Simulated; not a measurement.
# BaMnF6, PBEsol with spin-orbit coupling: a self-consistent calculation at fixed positions

Program: an electronic-structure code (development build), plane waves with its own PAW datasets. The cell is a known structure type with other elements put in, at an estimated volume. It was generated, and needn't be a real material.

## Input

Lengths are in Å, energies in eV and positions fractional. Keys for the starting density, mixing and convergence are left out.

```yaml
crystal:
  lattice:
    - [2.814035, 4.874044, 0.0]
    - [-2.814035, 4.874044, 0.0]
    - [0.0, -3.249362, 4.901934]
  atoms:
    - { symbol: Ba, position: [0.0, 0.0, 0.0] }
    - { symbol: Mn, position: [0.5, 0.5, 0.5] }
    - { symbol: F, position: [0.421, 0.809, 0.249] }
    - { symbol: F, position: [0.019, 0.421, 0.249] }
    - { symbol: F, position: [0.809, 0.019, 0.249] }
    - { symbol: F, position: [0.579, 0.191, 0.751] }
    - { symbol: F, position: [0.981, 0.579, 0.751] }
    - { symbol: F, position: [0.191, 0.981, 0.751] }
kpoints:
  mp_grid: { grid: [4, 4, 4], shift: [0.0, 0.0, 0.0] }
magnetization:
  noncollinear: true
  spin_orbit: true
scf:
  occupations: { method: fermi_dirac }
hamiltonian:
  pseudopotentials: { kind: paw_fr }
  xc: pbesol
basis:
  ecutwfc: 420
```

## Result

- Free energy: -14530.1915 eV per cell, -1816.2739 eV per atom (its zero depends on the PAW datasets)
- Energy extrapolated to zero smearing: -14529.9209 eV per cell
- Valence electrons: 67
- k-points at the start of the run: 14
- Spin: spinor wavefunctions, with every site's spin moment under 0.01 μB

Electrons near each atom are the smooth valence density's integral over a sphere (radii in Å: Ba 1.40, Mn 1.40, F 0.96). The spheres may overlap, only waves up to 11 Å⁻¹ are summed, and the values aren't ionic charges.

| Atom | Electrons |
|---|---|
| Ba 1 | 7.93 |
| Mn 2 | 13.32 |
| F 3 | 6.61 |
| F 4 | 6.61 |
| F 5 | 6.61 |
| F 6 | 6.61 |
| F 7 | 6.61 |
| F 8 | 6.61 |

Long-wave Fourier components of the smooth valence density, as the integral over the cell of the density times exp(-iG·r), in electrons:

| h k l | d, Å | Re | Im |
|---|---|---|---|
| 0 0 1 | 4.902 | -5.84 | 0.00 |
| 0 1 0 | 4.627 | -0.05 | 0.00 |
| 1 0 0 | 4.627 | -0.05 | 0.00 |
| 1 1 -1 | 4.627 | -0.05 | 0.00 |
| 0 1 -1 | 4.062 | 12.8 | 0.00 |
| 1 0 -1 | 4.062 | 12.8 | 0.00 |
| 1 1 0 | 4.062 | 12.8 | 0.00 |
| 0 1 1 | 2.935 | 17.1 | 0.00 |
| 1 0 1 | 2.935 | 17.1 | 0.00 |
| 1 1 -2 | 2.935 | 17.1 | 0.00 |
| 1 2 -1 | 2.814 | -1.06 | 0.00 |
| 1 -1 0 | 2.814 | -1.06 | 0.00 |
| 2 1 -1 | 2.814 | -1.06 | 0.00 |
| 0 1 -2 | 2.518 | -11.6 | 0.00 |

A later search on this cell and these settings reached a state 493 meV per atom lower, so the state above isn't the ground state.
